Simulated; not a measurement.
# S6Tl6B2, r2SCAN: a self-consistent calculation at fixed positions

Program: an electronic-structure code (development build), plane waves with its own PAW datasets. The cell is strained, with displaced atoms. It was generated, and needn't be a real material.

## Input

Lengths are in Å, energies in eV and positions fractional. Keys for the starting density, mixing and convergence are left out.

```yaml
crystal:
  lattice:
    - [5.3773, 0.00691, 0.003001]
    - [0.012312, 9.566807, -0.002925]
    - [-0.930858, -0.003198, 6.535455]
  atoms:
    - { symbol: S, position: [0.671949, 0.249349, 0.443071] }
    - { symbol: S, position: [0.325485, 0.749841, 0.562756] }
    - { symbol: Tl, position: [0.727667, 0.555163, 0.328608] }
    - { symbol: Tl, position: [0.274989, 0.059928, 0.673925] }
    - { symbol: Tl, position: [0.27413, 0.441348, 0.667313] }
    - { symbol: Tl, position: [0.733727, 0.946347, 0.339095] }
    - { symbol: B, position: [0.399571, 0.249446, 0.254211] }
    - { symbol: B, position: [0.605256, 0.747617, 0.746916] }
    - { symbol: S, position: [0.249619, 0.087052, 0.168502] }
    - { symbol: S, position: [0.754039, 0.587922, 0.825665] }
    - { symbol: S, position: [0.754771, 0.91141, 0.835035] }
    - { symbol: S, position: [0.251231, 0.411536, 0.174932] }
    - { symbol: Tl, position: [0.817522, 0.252408, 0.967673] }
    - { symbol: Tl, position: [0.175644, 0.751295, 0.023986] }
kpoints:
  mp_grid: { grid: [4, 2, 3], shift: [0.0, 0.5, 0.0] }
magnetization:
  spin_polarized: false
scf:
  occupations: { method: cold, width: 0.1533 }
  lower_state_search: "off"
hamiltonian:
  pseudopotentials: { kind: paw }
  xc: r2scan
basis:
  ecutwfc: 500
```

## Result

- Free energy: -74506.5893 eV per cell, -5321.8992 eV per atom (its zero depends on the PAW datasets)
- Energy extrapolated to zero smearing: -74506.5893 eV per cell
- Valence electrons: 120
- k-points at the start of the run: 12
- Spin: not polarised

Electrons near each atom are the smooth valence density's integral over a sphere (radii in Å: S 1.32, Tl 1.40, B 1.15). The spheres may overlap, only waves up to 11 Å⁻¹ are summed, and the values aren't ionic charges.

| Atom | Electrons |
|---|---|
| S 1 | 5.50 |
| S 2 | 5.48 |
| Tl 3 | 11.18 |
| Tl 4 | 11.17 |
| Tl 5 | 11.18 |
| Tl 6 | 11.17 |
| B 7 | 3.43 |
| B 8 | 3.42 |
| S 9 | 5.50 |
| S 10 | 5.54 |
| S 11 | 5.49 |
| S 12 | 5.52 |
| Tl 13 | 11.18 |
| Tl 14 | 11.19 |

Long-wave Fourier components of the smooth valence density, as the integral over the cell of the density times exp(-iG·r), in electrons:

| h k l | d, Å | Re | Im |
|---|---|---|---|
| 0 1 0 | 9.567 | -0.08 | -0.65 |
| 0 0 1 | 6.536 | 0.18 | 0.98 |
| 0 1 -1 | 5.398 | 0.48 | 0.08 |
| 0 1 1 | 5.395 | -0.35 | 0.66 |
| 1 0 0 | 5.324 | -4.51 | 0.27 |
| 0 2 0 | 4.783 | 4.90 | 0.13 |
| 1 1 0 | 4.657 | 0.43 | 0.78 |
| 1 -1 0 | 4.647 | 0.25 | -1.03 |
| 1 0 -1 | 4.445 | -0.84 | -0.12 |
| 1 1 -1 | 4.035 | 7.39 | -0.41 |
| 1 -1 -1 | 4.027 | -7.82 | -0.81 |
| 1 0 1 | 3.870 | 27.1 | -0.51 |
| 0 2 -1 | 3.861 | -19.6 | 1.13 |
| 0 2 1 | 3.859 | -19.5 | -0.95 |

This state isn't known to be the ground state.
